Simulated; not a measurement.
# Ce2Pt2Si4B, PBE: a self-consistent calculation at fixed positions

Program: an electronic-structure code (development build), plane waves with its own PAW datasets. The cell is a crystal's, with a point defect. It was generated, and needn't be a real material.

## Input

Lengths are in Å, energies in eV and positions fractional. Keys for the starting density, mixing and convergence are left out.

```yaml
crystal:
  lattice:
    - [4.394874, -0.000114, -0.000522]
    - [2.197659, -8.569678, -0.000549]
    - [0.000516, -0.000146, -4.342617]
  atoms:
    - { symbol: Ce, position: [0.083466, 0.791637, 0.755639] }
    - { symbol: Ce, position: [0.881441, 0.200923, 0.279275] }
    - { symbol: Pt, position: [0.323822, 0.348321, 0.743404] }
    - { symbol: Pt, position: [0.698792, 0.633259, 0.276178] }
    - { symbol: Si, position: [0.734693, 0.493591, 0.756247] }
    - { symbol: Si, position: [0.260558, 0.490183, 0.249069] }
    - { symbol: Si, position: [0.459905, 0.076721, 0.77532] }
    - { symbol: Si, position: [0.520232, 0.921426, 0.252619] }
    - { symbol: B, position: [0.042871, 0.539382, 0.946973] }
kpoints:
  mp_grid: { grid: [4, 2, 4], shift: [0.5, 0.0, 0.0] }
magnetization:
  spin_polarized: false
scf:
  occupations: { method: fermi_dirac }
  lower_state_search: "off"
hamiltonian:
  pseudopotentials: { kind: paw }
  xc: pbe
basis:
  ecutwfc: 420
```

## Result

- Free energy: -40899.3328 eV per cell, -4544.3703 eV per atom (its zero depends on the PAW datasets)
- Energy extrapolated to zero smearing: -40899.1133 eV per cell
- Valence electrons: 79
- k-points at the start of the run: 16
- Spin: not polarised

Electrons near each atom are the smooth valence density's integral over a sphere (radii in Å: Ce 1.40, Pt 1.40, Si 1.40, B 1.15). The spheres may overlap, only waves up to 11 Å⁻¹ are summed, and the values aren't ionic charges.

| Atom | Electrons |
|---|---|
| Ce 1 | 9.34 |
| Ce 2 | 9.28 |
| Pt 3 | 17.45 |
| Pt 4 | 17.35 |
| Si 5 | 4.12 |
| Si 6 | 4.26 |
| Si 7 | 3.48 |
| Si 8 | 3.35 |
| B 9 | 4.05 |

Long-wave Fourier components of the smooth valence density, as its integral over the cell times exp(-iG·r), in electrons:

| h k l | d, Å | Re | Im |
|---|---|---|---|
| 0 1 0 | 8.570 | -18.5 | -0.70 |
| 0 0 1 | 4.343 | -1.48 | 1.00 |
| 0 2 0 | 4.285 | -9.56 | -1.87 |
| 1 1 0 | 4.257 | -7.71 | 2.54 |
| 1 0 0 | 4.257 | -1.54 | 1.21 |
| 0 1 1 | 3.874 | 9.31 | 0.70 |
| 0 1 -1 | 3.873 | -9.77 | 0.36 |
| 1 2 0 | 3.483 | 19.1 | -1.03 |
| 1 -1 0 | 3.483 | 15.5 | -3.53 |
| 0 2 1 | 3.050 | -21.5 | -1.33 |
| 0 2 -1 | 3.050 | 26.3 | 3.42 |
| 1 1 1 | 3.040 | -24.2 | 1.65 |
| 1 0 1 | 3.040 | 25.3 | -2.69 |
| 1 0 -1 | 3.040 | -22.1 | -2.17 |

This state isn't known to be the ground state.
